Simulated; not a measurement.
# NiAl, PBE: a self-consistent calculation at fixed positions

Program: an electronic-structure code (development build), plane waves with its own PAW datasets. The cell is a known structure type with other elements put in, then strained and with its atoms displaced. It was generated, and needn't be a real material.

## Input

Lengths are in Å, energies in eV and positions fractional. Keys for the starting density, mixing and convergence are left out.

```yaml
crystal:
  lattice:
    - [2.944221, 0.037421, 0.014632]
    - [0.037421, 2.913346, 0.045478]
    - [0.014632, 0.045478, 2.906863]
  atoms:
    - { symbol: Ni, position: [0.521889, 0.542573, 0.507891] }
    - { symbol: Al, position: [0.028167, 0.938568, 0.030555] }
kpoints:
  mp_grid: { grid: [6, 6, 6], shift: [0.5, 0.0, 0.0] }
magnetization:
  spin_polarized: false
scf:
  occupations: { method: cold, width: 0.2479 }
  lower_state_search: "off"
hamiltonian:
  pseudopotentials: { kind: paw }
  xc: pbe
basis:
  ecutwfc: 420
```

## Result

- Free energy: -6378.2376 eV per cell, -3189.1188 eV per atom (its zero depends on the PAW datasets)
- Energy extrapolated to zero smearing: -6378.2368 eV per cell
- Valence electrons: 21
- k-points at the start of the run: 108
- Spin: not polarised

Electrons near each atom are the smooth valence density's integral over a sphere (radii in Å: Ni 1.38, Al 1.40). The spheres may overlap, only waves up to 11 Å⁻¹ are summed, and the values aren't ionic charges.

| Atom | Electrons |
|---|---|
| Ni 1 | 17.93 |
| Al 2 | 2.53 |

Long-wave Fourier components of the smooth valence density, as its integral over the cell times exp(-iG·r), in electrons:

| h k l | d, Å | Re | Im |
|---|---|---|---|
| 1 0 0 | 2.943 | -12.9 | 1.76 |
| 0 1 0 | 2.912 | -12.6 | 3.81 |
| 0 0 1 | 2.906 | -13.0 | 0.56 |
| 1 1 0 | 2.097 | 9.87 | -4.29 |
| 0 1 1 | 2.089 | 10.2 | -3.39 |
| 1 0 1 | 2.078 | 10.5 | -1.96 |
| 1 0 -1 | 2.058 | 10.5 | -0.94 |
| 1 -1 0 | 2.044 | 10.4 | 1.44 |
| 0 1 -1 | 2.026 | 10.2 | -2.35 |
| 1 1 1 | 1.724 | -8.36 | 4.01 |
| 1 -1 -1 | 1.684 | -8.92 | -1.54 |
| 1 1 -1 | 1.677 | -8.47 | 3.03 |
| 1 -1 1 | 1.660 | -8.86 | -0.60 |
| 2 0 0 | 1.472 | 7.23 | -2.03 |

This state isn't known to be the ground state.
